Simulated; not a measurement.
# K2OsBr6I, PBE: a self-consistent calculation at fixed positions

Program: an electronic-structure code (development build), plane waves with its own PAW datasets. The cell is a crystal's, with a point defect. It was generated, and needn't be a real material.

## Input

Lengths are in Å, energies in eV and positions fractional. Keys for the starting density, mixing and convergence are left out.

```yaml
crystal:
  lattice:
    - [0.057861, 5.558658, 5.612906]
    - [5.439229, 0.29575, 5.375016]
    - [5.643166, 5.524705, 0.091814]
  atoms:
    - { symbol: K, position: [0.24999, 0.254324, 0.249] }
    - { symbol: K, position: [0.758225, 0.745998, 0.751541] }
    - { symbol: Os, position: [0.999712, 0.001745, 0.000179] }
    - { symbol: Br, position: [0.766446, 0.239755, 0.250474] }
    - { symbol: Br, position: [0.246725, 0.761997, 0.228071] }
    - { symbol: Br, position: [0.245544, 0.748468, 0.761337] }
    - { symbol: Br, position: [0.754494, 0.241229, 0.765122] }
    - { symbol: Br, position: [0.239361, 0.244321, 0.758082] }
    - { symbol: Br, position: [0.760825, 0.735032, 0.261486] }
    - { symbol: I, position: [0.509734, 0.546819, 0.445137] }
kpoints:
  mp_grid: { grid: [3, 3, 3], shift: [0.0, 0.5, 0.0] }
magnetization:
  spin_polarized: false
scf:
  occupations: { method: fermi_dirac }
  lower_state_search: "off"
hamiltonian:
  pseudopotentials: { kind: paw }
  xc: pbe
basis:
  ecutwfc: 420
```

## Result

- Free energy: -38675.3945 eV per cell, -3867.5395 eV per atom (its zero depends on the PAW datasets)
- Energy extrapolated to zero smearing: -38675.2056 eV per cell
- Valence electrons: 93
- k-points at the start of the run: 14
- Spin: not polarised

Electrons near each atom are the smooth valence density's integral over a sphere (radii in Å: K 1.40, Os 1.40, Br 1.40, I 1.40). The spheres may overlap, only waves up to 11 Å⁻¹ are summed, and the values aren't ionic charges.

| Atom | Electrons |
|---|---|
| K 1 | 7.76 |
| K 2 | 7.76 |
| Os 3 | 14.50 |
| Br 4 | 6.09 |
| Br 5 | 6.17 |
| Br 6 | 6.07 |
| Br 7 | 6.08 |
| Br 8 | 6.05 |
| Br 9 | 6.18 |
| I 10 | 15.17 |

Long-wave Fourier components of the smooth valence density, as its integral over the cell times exp(-iG·r), in electrons:

| h k l | d, Å | Re | Im |
|---|---|---|---|
| 1 1 1 | 6.465 | 0.42 | 0.01 |
| 1 0 0 | 6.372 | 1.38 | 0.83 |
| 0 0 1 | 6.315 | 1.74 | -4.84 |
| 0 1 0 | 6.009 | 0.08 | 3.95 |
| 0 1 1 | 5.506 | 23.9 | 0.75 |
| 1 1 0 | 5.439 | 23.1 | -5.45 |
| 1 0 1 | 5.381 | 23.2 | 2.64 |
| 2 1 1 | 3.949 | 27.3 | -2.32 |
| 1 1 2 | 3.947 | 26.6 | 3.39 |
| 1 0 -1 | 3.926 | 26.2 | -5.76 |
| 1 2 1 | 3.815 | 26.2 | -4.74 |
| 1 -1 0 | 3.757 | 26.2 | 2.60 |
| 0 1 -1 | 3.712 | 24.3 | -7.26 |
| 0 1 2 | 3.363 | 0.53 | -4.31 |

This state isn't known to be the ground state.
